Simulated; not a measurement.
# F2S2ReIr, r2SCAN50: a self-consistent calculation at fixed positions

Program: an electronic-structure code (development build), plane waves with its own PAW datasets. The cell is a crystal's, with a point defect. It was generated, and needn't be a real material.

## Input

Lengths are in Å, energies in eV and positions fractional. Keys for the starting density, mixing and convergence are left out.

```yaml
crystal:
  lattice:
    - [3.51385, 0.001548, -0.000438]
    - [0.001548, 3.506559, -0.006136]
    - [-0.000796, -0.011161, 6.380682]
  atoms:
    - { symbol: F, position: [0.750687, 0.239245, 0.000463] }
    - { symbol: F, position: [0.223645, 0.732056, 0.988169] }
    - { symbol: S, position: [0.229009, 0.256651, 0.637898] }
    - { symbol: S, position: [0.757663, 0.749812, 0.35934] }
    - { symbol: Re, position: [0.263278, 0.247157, 0.226051], spin: 2.0 }
    - { symbol: Ir, position: [0.738371, 0.717399, 0.762506], spin: 1.0 }
kpoints:
  mp_grid: { grid: [5, 5, 3], shift: [0, 0, 0] }
magnetization:
  spin_polarized: true
scf:
  occupations: { method: fermi_dirac }
hamiltonian:
  pseudopotentials: { kind: paw }
  xc: r2scan50
basis:
  ecutwfc: 500
```

## Result

- Free energy: -26236.6624 eV per cell, -4372.7771 eV per atom (its zero depends on the PAW datasets)
- Energy extrapolated to zero smearing: -26236.6622 eV per cell
- Valence electrons: 58
- k-points at the start of the run: 38
- Spin: collinear
- Total spin moment of the cell: about 4.0 μB

Electrons near each atom are the smooth valence density's integral over a sphere (radii in Å: F 0.96, S 1.32, Re 1.40, Ir 1.40). The spheres may overlap, only waves up to 11 Å⁻¹ are summed, and the values aren't ionic charges. The spin moments are the program's own, from other spheres that don't overlap.

| Atom | Electrons | Spin moment, μB |
|---|---|---|
| F 1 | 6.85 | 0.13 |
| F 2 | 6.84 | 0.07 |
| S 3 | 5.35 | -0.26 |
| S 4 | 5.43 | -0.19 |
| Re 5 | 13.20 | 2.50 |
| Ir 6 | 15.69 | 0.45 |

Long-wave Fourier components of the smooth valence density, as its integral over the cell times exp(-iG·r), in electrons:

| h k l | d, Å | Re | Im |
|---|---|---|---|
| 0 0 1 | 6.381 | 9.89 | 2.62 |
| 1 0 0 | 3.514 | -0.04 | 2.08 |
| 0 1 0 | 3.506 | -2.58 | 1.69 |
| 0 0 2 | 3.190 | -8.55 | -0.20 |
| 1 0 -1 | 3.078 | 14.3 | -0.53 |
| 1 0 1 | 3.078 | -13.3 | -0.13 |
| 0 1 -1 | 3.078 | 14.2 | 1.93 |
| 0 1 1 | 3.068 | -14.7 | -2.88 |
| 1 1 0 | 2.483 | -7.88 | -0.19 |
| 1 -1 0 | 2.481 | 7.98 | -1.44 |
| 0 1 -2 | 2.364 | 7.68 | -1.31 |
| 1 0 -2 | 2.362 | 6.77 | -1.68 |
| 1 0 2 | 2.362 | -3.24 | -1.55 |
| 0 1 2 | 2.356 | -5.10 | -1.88 |

This state isn't known to be the ground state.
